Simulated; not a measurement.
# Re2In2Si2, PBE: a self-consistent calculation at fixed positions

Program: an electronic-structure code (development build), plane waves with its own PAW datasets. The cell is a known structure type with other elements put in, at an estimated volume. It was generated, and needn't be a real material.

## Input

Lengths are in Å, energies in eV and positions fractional. Keys for the starting density, mixing and convergence are left out.

```yaml
crystal:
  lattice:
    - [3.387098, 0.0, 0.0]
    - [0.0, 3.387098, 0.0]
    - [0.0, 0.0, 8.540383]
  atoms:
    - { symbol: Re, position: [0.75, 0.75, 0.73063] }
    - { symbol: Re, position: [0.25, 0.25, 0.26937] }
    - { symbol: In, position: [0.25, 0.25, 0.9146] }
    - { symbol: In, position: [0.75, 0.75, 0.0854] }
    - { symbol: Si, position: [0.75, 0.75, 0.4152] }
    - { symbol: Si, position: [0.25, 0.25, 0.5848] }
kpoints:
  mp_grid: { grid: [5, 5, 2], shift: [0.0, 0.0, 0.0] }
magnetization:
  spin_polarized: false
scf:
  occupations: { method: fermi_dirac }
  lower_state_search: "off"
hamiltonian:
  pseudopotentials: { kind: paw }
  xc: pbe
basis:
  ecutwfc: 420
```

## Result

- Free energy: -34202.4338 eV per cell, -5700.4056 eV per atom (its zero depends on the PAW datasets)
- Energy extrapolated to zero smearing: -34202.4230 eV per cell
- Valence electrons: 64
- k-points at the start of the run: 12
- Spin: not polarised

Electrons near each atom are the smooth valence density's integral over a sphere (radii in Å: Re 1.40, In 1.40, Si 1.40). The spheres may overlap, only waves up to 11 Å⁻¹ are summed, and the values aren't ionic charges.

| Atom | Electrons |
|---|---|
| Re 1 | 13.60 |
| Re 2 | 13.60 |
| In 3 | 11.82 |
| In 4 | 11.82 |
| Si 5 | 3.44 |
| Si 6 | 3.44 |

Long-wave Fourier components of the smooth valence density, as its integral over the cell times exp(-iG·r), in electrons:

| h k l | d, Å | Re | Im |
|---|---|---|---|
| 0 0 1 | 8.540 | 11.3 | 0.00 |
| 0 0 2 | 4.270 | -10.0 | 0.00 |
| 0 1 1 | 3.148 | -7.96 | 0.00 |
| 0 1 -1 | 3.148 | 7.96 | 0.00 |
| 1 0 1 | 3.148 | -7.96 | 0.00 |
| 1 0 -1 | 3.148 | 7.96 | 0.00 |
| 0 0 3 | 2.847 | 5.08 | 0.00 |
| 0 1 2 | 2.654 | 14.1 | 0.00 |
| 0 1 -2 | 2.654 | -14.1 | 0.00 |
| 1 0 2 | 2.654 | 14.1 | 0.00 |
| 1 0 -2 | 2.654 | -14.1 | 0.00 |
| 1 1 0 | 2.395 | -25.1 | 0.00 |
| 1 -1 0 | 2.395 | 25.1 | 0.00 |
| 1 1 1 | 2.306 | -7.94 | 0.00 |

This state isn't known to be the ground state.
